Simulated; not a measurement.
# ScNi4SnMo4Hf2, r2SCAN: a self-consistent calculation at fixed positions

Program: an electronic-structure code (development build), plane waves with its own PAW datasets. The cell is a stack of two films. It was generated, and needn't be a real material.

## Input

Lengths are in Å, energies in eV and positions fractional. Keys for the starting density, mixing and convergence are left out.

```yaml
crystal:
  lattice:
    - [5.184369, -0.004829, -0.009593]
    - [-2.596367, 4.508677, 0.00499]
    - [-0.016314, 0.000381, 8.819173]
  atoms:
    - { symbol: Sc, position: [0.131457, 0.386522, 0.236708] }
    - { symbol: Ni, position: [0.120797, 0.865249, 0.06799] }
    - { symbol: Ni, position: [0.640662, 0.40732, 0.09119] }
    - { symbol: Ni, position: [0.671155, 0.906812, 0.076083] }
    - { symbol: Ni, position: [0.434894, 0.049916, 0.281295] }
    - { symbol: Sn, position: [0.811596, 0.691066, 0.333665] }
    - { symbol: Mo, position: [0.120381, 0.596951, 0.841271] }
    - { symbol: Mo, position: [0.666801, 0.095333, 0.866804] }
    - { symbol: Mo, position: [0.611436, 0.600256, 0.888009] }
    - { symbol: Mo, position: [0.792369, 0.417493, 0.582764] }
    - { symbol: Hf, position: [0.461959, 0.759048, 0.527603] }
    - { symbol: Hf, position: [0.134228, 0.090948, 0.659191] }
kpoints:
  mp_grid: { grid: [4, 4, 2], shift: [0.5, 0.0, 0.5] }
magnetization:
  spin_polarized: false
scf:
  occupations: { method: fermi_dirac }
  lower_state_search: "off"
hamiltonian:
  pseudopotentials: { kind: paw }
  xc: r2scan
basis:
  ecutwfc: 500
```

## Result

- Free energy: -82892.9875 eV per cell, -6907.7490 eV per atom (its zero depends on the PAW datasets)
- Energy extrapolated to zero smearing: -82892.8152 eV per cell
- Valence electrons: 205
- k-points at the start of the run: 16
- Spin: not polarised

Electrons near each atom are the smooth valence density's integral over a sphere (radii in Å: Sc 1.40, Ni 1.38, Sn 1.40, Mo 1.40, Hf 1.40). The spheres may overlap, only waves up to 11 Å⁻¹ are summed, and the values aren't ionic charges.

| Atom | Electrons |
|---|---|
| Sc 1 | 9.39 |
| Ni 2 | 17.78 |
| Ni 3 | 18.37 |
| Ni 4 | 18.46 |
| Ni 5 | 17.66 |
| Sn 6 | 12.59 |
| Mo 7 | 12.93 |
| Mo 8 | 13.19 |
| Mo 9 | 13.28 |
| Mo 10 | 12.66 |
| Hf 11 | 23.99 |
| Hf 12 | 23.84 |

Long-wave Fourier components of the smooth valence density, as its integral over the cell times exp(-iG·r), in electrons:

| h k l | d, Å | Re | Im |
|---|---|---|---|
| 0 0 1 | 8.819 | 13.6 | -2.60 |
| 0 1 0 | 4.506 | 16.7 | 22.4 |
| 1 -1 0 | 4.497 | -4.43 | -12.7 |
| 1 0 0 | 4.490 | -20.3 | 10.8 |
| 0 0 2 | 4.410 | 10.7 | -30.3 |
| 0 1 1 | 4.013 | 6.73 | -3.42 |
| 0 1 -1 | 4.013 | -5.91 | 4.58 |
| 1 -1 -1 | 4.012 | 13.3 | -21.6 |
| 1 0 -1 | 4.007 | -7.16 | 3.81 |
| 1 -1 1 | 4.001 | -16.8 | -6.64 |
| 1 0 1 | 3.996 | 10.3 | 35.8 |
| 1 -1 -2 | 3.154 | 7.96 | 28.6 |
| 0 1 2 | 3.152 | -15.1 | 14.2 |
| 0 1 -2 | 3.151 | 3.53 | 46.9 |

This state isn't known to be the ground state.
